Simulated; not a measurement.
# Er4Mn8, PBE +U: a self-consistent calculation at fixed positions

Program: an electronic-structure code (development build), plane waves with its own PAW datasets. The cell is a known structure type with other elements put in, at an estimated volume. It was generated, and needn't be a real material.

## Input

Lengths are in Å, energies in eV and positions fractional. Keys for the starting density, mixing and convergence are left out.

```yaml
crystal:
  lattice:
    - [0.0, 3.75216142, 3.75216142]
    - [3.75216142, 0.0, 3.75216142]
    - [7.50432285, 7.50432285, 0.0]
  atoms:
    - { symbol: Er, position: [0.0, 0.0, 0.0], spin: 3.0 }
    - { symbol: Er, position: [0.0, 0.0, 0.5], spin: -3.0 }
    - { symbol: Er, position: [0.25, 0.25, 0.125], spin: 3.0 }
    - { symbol: Er, position: [0.25, 0.25, 0.625], spin: -3.0 }
    - { symbol: Mn, position: [0.625, 0.625, 0.3125], spin: 4.5 }
    - { symbol: Mn, position: [0.625, 0.625, 0.8125], spin: -4.5 }
    - { symbol: Mn, position: [0.125, 0.625, 0.3125], spin: 4.5 }
    - { symbol: Mn, position: [0.125, 0.625, 0.8125], spin: -4.5 }
    - { symbol: Mn, position: [0.625, 0.625, 0.0625], spin: 4.5 }
    - { symbol: Mn, position: [0.625, 0.625, 0.5625], spin: -4.5 }
    - { symbol: Mn, position: [0.625, 0.125, 0.3125], spin: 4.5 }
    - { symbol: Mn, position: [0.625, 0.125, 0.8125], spin: -4.5 }
kpoints:
  mp_grid: { grid: [4, 4, 2], shift: [0.0, 0.0, 0.5] }
magnetization:
  spin_polarized: true
scf:
  occupations: { method: gaussian, width: 0.0428 }
hamiltonian:
  pseudopotentials: { kind: paw }
  xc: pbe
  hubbard:
    projectors: all-electron-ortho-atomic
    sites:
      - { species: Er, l: f, u_eff: 3.83 }
      - { species: Mn, l: d, u_eff: 1.71 }
basis:
  ecutwfc: 420
```

## Result

- Free energy: -79527.4539 eV per cell, -6627.2878 eV per atom (its zero depends on the PAW datasets)
- Energy extrapolated to zero smearing: -79527.4496 eV per cell
- Valence electrons: 208
- k-points at the start of the run: 16 (the crystal's symmetry wasn't imposed)
- Spin: collinear

Electrons near each atom are the smooth valence density's integral over a sphere (radii in Å: Er 1.40, Mn 1.40). The spheres may overlap, only waves up to 11 Å⁻¹ are summed, and the values aren't ionic charges. The spin moments are the program's own, from other spheres that don't overlap.

| Atom | Electrons | Spin moment, μB |
|---|---|---|
| Er 1 | 20.01 | -3.01 |
| Er 2 | 20.01 | -3.01 |
| Er 3 | 20.02 | 2.97 |
| Er 4 | 20.02 | 2.97 |
| Mn 5 | 14.44 | 3.47 |
| Mn 6 | 14.44 | 3.47 |
| Mn 7 | 14.43 | -3.56 |
| Mn 8 | 14.43 | -3.56 |
| Mn 9 | 14.44 | 3.48 |
| Mn 10 | 14.44 | 3.48 |
| Mn 11 | 14.43 | -3.56 |
| Mn 12 | 14.43 | -3.56 |

Long-wave Fourier components of the smooth valence density, as its integral over the cell times exp(-iG·r), in electrons:

| h k l | d, Å | Re | Im |
|---|---|---|---|
| 0 0 2 | 4.333 | -0.07 | 0.06 |
| 1 1 2 | 4.333 | -0.06 | -0.05 |
| 1 0 0 | 4.333 | -0.07 | 0.08 |
| 0 1 0 | 4.333 | -0.07 | 0.08 |
| 1 1 0 | 3.752 | 0.00 | -0.02 |
| 1 1 4 | 2.653 | 52.7 | 0.00 |
| 0 1 -2 | 2.653 | 52.5 | 0.00 |
| 1 0 -2 | 2.653 | 52.5 | 0.00 |
| 1 2 2 | 2.653 | 52.5 | 0.00 |
| 1 -1 0 | 2.653 | 52.7 | 0.00 |
| 2 1 2 | 2.653 | 52.5 | 0.00 |
| 0 1 4 | 2.263 | 46.7 | 46.7 |
| 1 0 4 | 2.263 | 46.7 | 46.7 |
| 1 2 4 | 2.263 | 46.7 | -46.7 |

This state isn't known to be the ground state. An open f shell has many self-consistent states, and a run often ends in a higher one.
